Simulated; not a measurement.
# B2Rh3Ce, HSE06: a self-consistent calculation at fixed positions

Program: an electronic-structure code (development build), plane waves with its own PAW datasets. The cell is strained, with displaced atoms. It was generated, and needn't be a real material.

## Input

Lengths are in Å, energies in eV and positions fractional. Keys for the starting density, mixing and convergence are left out.

```yaml
crystal:
  lattice:
    - [2.794298, 4.665576, 0.105721]
    - [-2.829164, 4.685705, -0.195723]
    - [0.169114, -0.029152, 3.24422]
  atoms:
    - { symbol: B, position: [0.337829, 0.352733, 0.008641] }
    - { symbol: B, position: [0.705559, 0.661146, 0.03802] }
    - { symbol: Rh, position: [0.502652, 0.518822, 0.425274] }
    - { symbol: Rh, position: [0.47755, 0.017305, 0.495647] }
    - { symbol: Rh, position: [0.968715, 0.538013, 0.532267] }
    - { symbol: Ce, position: [0.076541, 0.978232, 0.979659] }
kpoints:
  mp_grid: { grid: [2, 2, 4], shift: [0, 0, 0] }
magnetization:
  spin_polarized: false
scf:
  occupations: { method: fermi_dirac, width: 0.0253 }
hamiltonian:
  pseudopotentials: { kind: paw }
  xc: hse06
basis:
  ecutwfc: 420
```

## Result

The hybrid ran on the mesh above. Its free energy and density were then corrected to a 4×4×6 mesh, by adding the change that a PBE run showed between the two meshes.

- Free energy: -26108.3360 eV per cell, -4351.3893 eV per atom (its zero depends on the PAW datasets)
- Valence electrons: 69
- k-points at the start of the run: 12
- Spin: not polarised

Electrons near each atom are the smooth valence density's integral over a sphere (radii in Å: B 1.15, Rh 1.40, Ce 1.40). The spheres may overlap, only waves up to 11 Å⁻¹ are summed, and the values aren't ionic charges.

| Atom | Electrons |
|---|---|
| B 1 | 2.79 |
| B 2 | 3.12 |
| Rh 3 | 16.68 |
| Rh 4 | 16.56 |
| Rh 5 | 16.68 |
| Ce 6 | 9.32 |

Long-wave Fourier components of the smooth valence density, as its integral over the cell times exp(-iG·r), in electrons:

| h k l | d, Å | Re | Im |
|---|---|---|---|
| 0 1 0 | 4.817 | -8.32 | 4.69 |
| 1 0 0 | 4.792 | -8.96 | -2.44 |
| 1 1 0 | 4.675 | -9.00 | -3.99 |
| 0 0 1 | 3.230 | -24.6 | -2.98 |
| 0 1 -1 | 2.816 | 10.9 | -4.77 |
| 1 -1 0 | 2.800 | -3.60 | -8.35 |
| 1 0 1 | 2.785 | 11.7 | 5.10 |
| 1 2 0 | 2.730 | -4.29 | -0.76 |
| 2 1 0 | 2.716 | -5.37 | -1.77 |
| 1 1 -1 | 2.680 | 13.4 | 5.55 |
| 1 1 1 | 2.635 | 11.8 | -5.23 |
| 1 0 -1 | 2.583 | 10.5 | -8.79 |
| 0 1 1 | 2.567 | 9.94 | 1.06 |
| 0 2 0 | 2.408 | 26.3 | -7.09 |

This state isn't known to be the ground state.
